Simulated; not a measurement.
# Ba4Ge2Ga2Se2, B3LYP: a self-consistent calculation at fixed positions

Program: an electronic-structure code (development build), plane waves with its own PAW datasets. The cell is a known structure type with other elements put in, at an estimated volume. It was generated, and needn't be a real material.

## Input

Lengths are in Å, energies in eV and positions fractional. Keys for the starting density, mixing and convergence are left out.

```yaml
crystal:
  lattice:
    - [7.562345, 0.0, 0.0]
    - [0.0, 4.391981, 0.0]
    - [-3.142562, 0.0, 9.194389]
  atoms:
    - { symbol: Ba, position: [0.7962, 0.25, 0.0384] }
    - { symbol: Ba, position: [0.2038, 0.75, 0.9616] }
    - { symbol: Ba, position: [0.8108, 0.25, 0.6173] }
    - { symbol: Ba, position: [0.1892, 0.75, 0.3827] }
    - { symbol: Ge, position: [0.3403, 0.25, 0.7034] }
    - { symbol: Ge, position: [0.6597, 0.75, 0.2966] }
    - { symbol: Ga, position: [0.4609, 0.25, 0.2464] }
    - { symbol: Ga, position: [0.5391, 0.75, 0.7536] }
    - { symbol: Se, position: [0.185, 0.25, 0.174] }
    - { symbol: Se, position: [0.815, 0.75, 0.826] }
kpoints:
  mp_grid: { grid: [2, 3, 1], shift: [0, 0, 0] }
magnetization:
  spin_polarized: false
scf:
  occupations: { method: fermi_dirac }
hamiltonian:
  pseudopotentials: { kind: paw }
  xc: b3lyp
basis:
  ecutwfc: 420
```

## Result

The hybrid ran on the mesh above. Its free energy and density were then corrected to a 3×4×2 mesh, by adding the change that a BLYP run showed between the two meshes.

- Free energy: -51015.7206 eV per cell, -5101.5721 eV per atom (its zero depends on the PAW datasets)
- Valence electrons: 126
- k-points at the start of the run: 4
- Spin: not polarised

Electrons near each atom are the smooth valence density's integral over a sphere (radii in Å: Ba 1.40, Ge 1.40, Ga 1.40, Se 1.40). The spheres may overlap, only waves up to 11 Å⁻¹ are summed, and the values aren't ionic charges.

| Atom | Electrons |
|---|---|
| Ba 1 | 7.47 |
| Ba 2 | 7.47 |
| Ba 3 | 7.40 |
| Ba 4 | 7.40 |
| Ge 5 | 12.82 |
| Ge 6 | 12.82 |
| Ga 7 | 12.65 |
| Ga 8 | 12.65 |
| Se 9 | 15.75 |
| Se 10 | 15.75 |

Long-wave Fourier components of the smooth valence density, as its integral over the cell times exp(-iG·r), in electrons:

| h k l | d, Å | Re | Im |
|---|---|---|---|
| 0 0 1 | 9.194 | 10.9 | 0.00 |
| 1 0 0 | 7.156 | -15.2 | 0.00 |
| 1 0 -1 | 6.816 | 24.0 | 0.00 |
| 1 0 1 | 4.927 | -4.80 | 0.00 |
| 1 0 -2 | 4.604 | 43.9 | 0.00 |
| 0 0 2 | 4.597 | -45.1 | 0.00 |
| 0 1 1 | 3.963 | -17.3 | 0.00 |
| 0 1 -1 | 3.963 | 17.3 | 0.00 |
| 2 0 -1 | 3.772 | 21.6 | 0.00 |
| 1 1 0 | 3.743 | -28.1 | 0.00 |
| 1 -1 0 | 3.743 | 28.1 | 0.00 |
| 1 1 -1 | 3.692 | -4.20 | 0.00 |
| 1 -1 -1 | 3.692 | 4.20 | 0.00 |
| 2 0 0 | 3.578 | -22.2 | 0.00 |

This state isn't known to be the ground state.
